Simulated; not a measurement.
# Hg2Rh2Cs2Se6, a composed functional: a self-consistent calculation at fixed positions

Program: an electronic-structure code (development build), plane waves with its own PAW datasets. The cell is a known structure type with other elements put in, then strained and with its atoms displaced. It was generated, and needn't be a real material.

## Input

Lengths are in Å, energies in eV and positions fractional. Keys for the starting density, mixing and convergence are left out.

```yaml
crystal:
  lattice:
    - [4.224575, 0.032593, 0.038181]
    - [2.052072, -7.898876, -0.03106]
    - [-0.099029, -0.070404, -11.039284]
  atoms:
    - { symbol: Hg, position: [0.439108, 0.08983, 0.766026] }
    - { symbol: Hg, position: [0.579886, 0.922642, 0.264976] }
    - { symbol: Rh, position: [0.984035, 0.004385, 0.013173] }
    - { symbol: Rh, position: [0.013265, 0.009634, 0.479515] }
    - { symbol: Cs, position: [0.729286, 0.529401, 0.770766] }
    - { symbol: Cs, position: [0.170888, 0.479781, 0.268483] }
    - { symbol: Se, position: [0.385143, 0.238412, 0.977397] }
    - { symbol: Se, position: [0.665423, 0.745043, 0.455155] }
    - { symbol: Se, position: [0.654075, 0.740686, 0.064557] }
    - { symbol: Se, position: [0.476328, 0.219943, 0.542418] }
    - { symbol: Se, position: [0.132696, 0.886467, 0.759684] }
    - { symbol: Se, position: [0.01929, 0.119612, 0.248543] }
kpoints:
  mp_grid: { grid: [5, 3, 2], shift: [0.0, 0.5, 0.5] }
magnetization:
  spin_polarized: false
scf:
  occupations: { method: cold, width: 0.1679 }
  lower_state_search: "off"
hamiltonian:
  pseudopotentials: { kind: paw }
  xc:
    exchange: { pbe: { weight: 1.0, kappa: 0.484, mu: 0.1519 } }
    correlation: pbe
basis:
  ecutwfc: 420
```

## Result

- Free energy: -83854.3899 eV per cell, -6987.8658 eV per atom (its zero depends on the PAW datasets)
- Energy extrapolated to zero smearing: -83854.4145 eV per cell
- Valence electrons: 188
- k-points at the start of the run: 15
- Spin: not polarised

Electrons near each atom are the smooth valence density's integral over a sphere (radii in Å: Hg 1.40, Rh 1.40, Cs 1.40, Se 1.40). The spheres may overlap, only waves up to 11 Å⁻¹ are summed, and the values aren't ionic charges.

| Atom | Electrons |
|---|---|
| Hg 1 | 18.69 |
| Hg 2 | 18.70 |
| Rh 3 | 15.69 |
| Rh 4 | 15.77 |
| Cs 5 | 6.67 |
| Cs 6 | 6.68 |
| Se 7 | 14.82 |
| Se 8 | 14.87 |
| Se 9 | 14.81 |
| Se 10 | 14.82 |
| Se 11 | 14.99 |
| Se 12 | 14.97 |

Long-wave Fourier components of the smooth valence density, as its integral over the cell times exp(-iG·r), in electrons:

| h k l | d, Å | Re | Im |
|---|---|---|---|
| 0 0 1 | 11.037 | 1.16 | -7.66 |
| 0 1 0 | 7.914 | 73.8 | -2.29 |
| 0 1 1 | 6.470 | 10.6 | -3.74 |
| 0 1 -1 | 6.394 | -12.8 | 0.38 |
| 0 0 2 | 5.519 | 2.23 | 6.53 |
| 0 1 2 | 4.553 | -9.05 | 0.79 |
| 0 1 -2 | 4.500 | -6.64 | -7.92 |
| 1 0 0 | 4.096 | -14.7 | 2.64 |
| 1 1 0 | 4.066 | -20.8 | -3.75 |
| 0 2 0 | 3.957 | 2.18 | -12.8 |
| 1 0 -1 | 3.866 | -18.3 | 4.44 |
| 1 1 -1 | 3.832 | 9.26 | -10.4 |
| 1 0 1 | 3.815 | 23.0 | -15.8 |
| 1 1 1 | 3.798 | -14.3 | 7.17 |

This state isn't known to be the ground state.
